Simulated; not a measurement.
# IrRb2F6, PBE: a self-consistent calculation at fixed positions

Program: an electronic-structure code (development build), plane waves with its own PAW datasets. The cell matches entry 2216659 of the Crystallography Open Database, at 0.982 times its volume per atom.

## Input

Lengths are in Å, energies in eV and positions fractional. Keys for the starting density, mixing and convergence are left out.

```yaml
crystal:
  lattice:
    - [2.96794, 5.140623, 0.0]
    - [-2.96794, 5.140623, 0.0]
    - [0.0, 0.0, 4.765066]
  atoms:
    - { symbol: Ir, position: [0.0, 0.0, 0.5] }
    - { symbol: Rb, position: [0.6667, 0.6666, 0.20338] }
    - { symbol: Rb, position: [0.3333, 0.3334, 0.79662] }
    - { symbol: F, position: [0.15652, 0.15648, 0.2798] }
    - { symbol: F, position: [0.687, 0.15652, 0.2798] }
    - { symbol: F, position: [0.15648, 0.687, 0.2798] }
    - { symbol: F, position: [0.313, 0.84352, 0.7202] }
    - { symbol: F, position: [0.84352, 0.84348, 0.7202] }
    - { symbol: F, position: [0.84348, 0.313, 0.7202] }
kpoints:
  mp_grid: { grid: [4, 4, 4], shift: [0.0, 0.0, 0.5] }
magnetization:
  spin_polarized: false
scf:
  occupations: { method: fermi_dirac }
  lower_state_search: "off"
hamiltonian:
  pseudopotentials: { kind: paw }
  xc: pbe
basis:
  ecutwfc: 420
```

## Result

- Free energy: -23323.1739 eV per cell, -2591.4638 eV per atom (its zero depends on the PAW datasets)
- Energy extrapolated to zero smearing: -23323.0458 eV per cell
- Valence electrons: 77
- k-points at the start of the run: 20
- Spin: not polarised

Electrons near each atom are the smooth valence density's integral over a sphere (radii in Å: Ir 1.40, Rb 1.40, F 0.96). The spheres may overlap, only waves up to 11 Å⁻¹ are summed, and the values aren't ionic charges.

| Atom | Electrons |
|---|---|
| Ir 1 | 16.77 |
| Rb 2 | 7.46 |
| Rb 3 | 7.46 |
| F 4 | 6.73 |
| F 5 | 6.73 |
| F 6 | 6.73 |
| F 7 | 6.73 |
| F 8 | 6.73 |
| F 9 | 6.73 |

Long-wave Fourier components of the smooth valence density, as its integral over the cell times exp(-iG·r), in electrons:

| h k l | d, Å | Re | Im |
|---|---|---|---|
| 1 0 0 | 5.141 | 16.4 | 0.00 |
| 1 1 0 | 5.141 | 16.4 | 0.00 |
| 0 1 0 | 5.141 | 16.4 | 0.00 |
| 0 0 1 | 4.765 | -16.7 | 0.00 |
| 1 0 1 | 3.495 | -14.3 | 0.00 |
| 1 0 -1 | 3.495 | -13.6 | 0.00 |
| 1 1 1 | 3.495 | -13.6 | 0.00 |
| 1 1 -1 | 3.495 | -14.3 | 0.00 |
| 0 1 1 | 3.495 | -14.3 | 0.00 |
| 0 1 -1 | 3.495 | -13.6 | 0.00 |
| 2 1 0 | 2.968 | 7.36 | 0.01 |
| 1 -1 0 | 2.968 | 7.36 | -0.01 |
| 1 2 0 | 2.968 | 7.36 | -0.01 |
| 2 0 0 | 2.570 | -9.70 | 0.00 |

This state isn't known to be the ground state.
